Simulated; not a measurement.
# PdHgCl6Cs2, PBE: a self-consistent calculation at fixed positions

Program: an electronic-structure code (development build), plane waves with its own PAW datasets. The cell is strained, with displaced atoms. It was generated, and needn't be a real material.

## Input

Lengths are in Å, energies in eV and positions fractional. Keys for the starting density, mixing and convergence are left out.

```yaml
crystal:
  lattice:
    - [0.242227, 7.105158, -0.189031]
    - [7.496517, 0.242227, 0.115019]
    - [3.785228, 3.811981, -5.415202]
  atoms:
    - { symbol: Pd, position: [0.007657, 0.007382, 0.999756] }
    - { symbol: Hg, position: [0.489624, 0.497245, 0.003223] }
    - { symbol: Cl, position: [0.287925, 0.284335, 0.425397] }
    - { symbol: Cl, position: [0.716559, 0.713677, 0.578236] }
    - { symbol: Cs, position: [0.751941, 0.253912, 0.503315] }
    - { symbol: Cs, position: [0.247668, 0.737039, 0.502042] }
    - { symbol: Cl, position: [0.211569, 0.21518, 0.007113] }
    - { symbol: Cl, position: [0.21794, 0.781951, 0.99653] }
    - { symbol: Cl, position: [0.785969, 0.777782, 0.993132] }
    - { symbol: Cl, position: [0.77416, 0.214739, 0.000694] }
kpoints:
  mp_grid: { grid: [3, 3, 4], shift: [0.0, 0.0, 0.0] }
magnetization:
  spin_polarized: false
scf:
  occupations: { method: fermi_dirac }
  lower_state_search: "off"
hamiltonian:
  pseudopotentials: { kind: paw }
  xc: pbe
basis:
  ecutwfc: 420
```

## Result

- Free energy: -38615.9700 eV per cell, -3861.5970 eV per atom (its zero depends on the PAW datasets)
- Energy extrapolated to zero smearing: -38615.9697 eV per cell
- Valence electrons: 98
- k-points at the start of the run: 19
- Spin: not polarised

Electrons near each atom are the smooth valence density's integral over a sphere (radii in Å: Pd 1.40, Hg 1.40, Cl 1.28, Cs 1.40). The spheres may overlap, only waves up to 11 Å⁻¹ are summed, and the values aren't ionic charges.

| Atom | Electrons |
|---|---|
| Pd 1 | 17.59 |
| Hg 2 | 18.68 |
| Cl 3 | 6.27 |
| Cl 4 | 6.26 |
| Cs 5 | 6.68 |
| Cs 6 | 6.68 |
| Cl 7 | 6.29 |
| Cl 8 | 6.35 |
| Cl 9 | 6.20 |
| Cl 10 | 6.33 |

Long-wave Fourier components of the smooth valence density, as its integral over the cell times exp(-iG·r), in electrons:

| h k l | d, Å | Re | Im |
|---|---|---|---|
| 0 1 0 | 6.238 | -0.01 | -0.98 |
| 1 0 1 | 6.067 | -0.26 | -1.32 |
| 0 1 1 | 6.044 | 0.35 | -0.53 |
| 1 0 0 | 5.774 | 0.88 | -1.73 |
| 0 0 1 | 5.370 | 32.8 | 0.10 |
| 1 1 1 | 5.327 | 32.1 | -0.57 |
| 1 -1 0 | 4.979 | 31.7 | 0.55 |
| 1 1 2 | 3.814 | 29.3 | -0.19 |
| 1 -1 1 | 3.766 | 29.1 | -0.06 |
| 1 1 0 | 3.751 | 28.9 | 0.31 |
| 0 2 1 | 3.740 | 28.4 | -1.28 |
| 1 -1 -1 | 3.546 | 27.8 | 0.73 |
| 2 0 1 | 3.543 | 27.4 | -0.72 |
| 0 1 -1 | 3.273 | 8.08 | -0.94 |

This state isn't known to be the ground state.
